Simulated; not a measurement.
# Ta2O, BLYP: a self-consistent calculation at fixed positions

Program: an electronic-structure code (development build), plane waves with its own PAW datasets. The system is an isolated atom, molecule or cluster in a periodic box.

## Input

Lengths are in Å, energies in eV and positions fractional. Keys for the starting density, mixing and convergence are left out.

```yaml
crystal:
  lattice:
    - [13.673132, 0.0, 0.0]
    - [0.0, 13.673132, 0.0]
    - [0.0, 0.0, 13.673132]
  atoms:
    - { symbol: Ta, position: [0.5, 0.5, 0.359309838] }
    - { symbol: Ta, position: [0.5, 0.5, 0.640690162] }
    - { symbol: O, position: [0.5, 0.5, 0.5] }
kpoints:
  mp_grid: { grid: [1, 1, 1], shift: [0.0, 0.0, 0.0] }
magnetization:
  spin_polarized: false
scf:
  occupations: { method: fermi_dirac }
  lower_state_search: "off"
hamiltonian:
  pseudopotentials: { kind: paw }
  xc: blyp
basis:
  ecutwfc: 420
```

## Result

- Free energy: -20471.9405 eV per cell, -6823.9802 eV per atom (its zero depends on the PAW datasets)
- Energy extrapolated to zero smearing: -20471.5771 eV per cell
- Valence electrons: 32
- k-points at the start of the run: 1
- Spin: not polarised

Electrons near each atom are the smooth valence density's integral over a sphere (radii in Å: Ta 1.40, O 0.95). The spheres may overlap, only waves up to 11 Å⁻¹ are summed, and the values aren't ionic charges.

| Atom | Electrons |
|---|---|
| Ta 1 | 10.95 |
| Ta 2 | 10.95 |
| O 3 | 5.72 |

Long-wave Fourier components of the smooth valence density, as its integral over the cell times exp(-iG·r), in electrons:

| h k l | d, Å | Re | Im |
|---|---|---|---|
| 0 0 1 | 13.673 | -21.8 | 0.00 |
| 0 1 0 | 13.673 | -30.8 | 0.00 |
| 1 0 0 | 13.673 | -30.8 | 0.00 |
| 0 1 1 | 9.668 | 21.1 | 0.00 |
| 0 1 -1 | 9.668 | 21.1 | 0.00 |
| 1 0 1 | 9.668 | 21.1 | 0.00 |
| 1 0 -1 | 9.668 | 21.1 | 0.00 |
| 1 1 0 | 9.668 | 29.6 | 0.00 |
| 1 -1 0 | 9.668 | 29.6 | 0.00 |
| 1 1 1 | 7.894 | -20.4 | 0.00 |
| 1 1 -1 | 7.894 | -20.4 | 0.00 |
| 1 -1 1 | 7.894 | -20.4 | 0.00 |
| 1 -1 -1 | 7.894 | -20.4 | 0.00 |
| 0 0 2 | 6.837 | 1.49 | 0.00 |

This state isn't known to be the ground state.
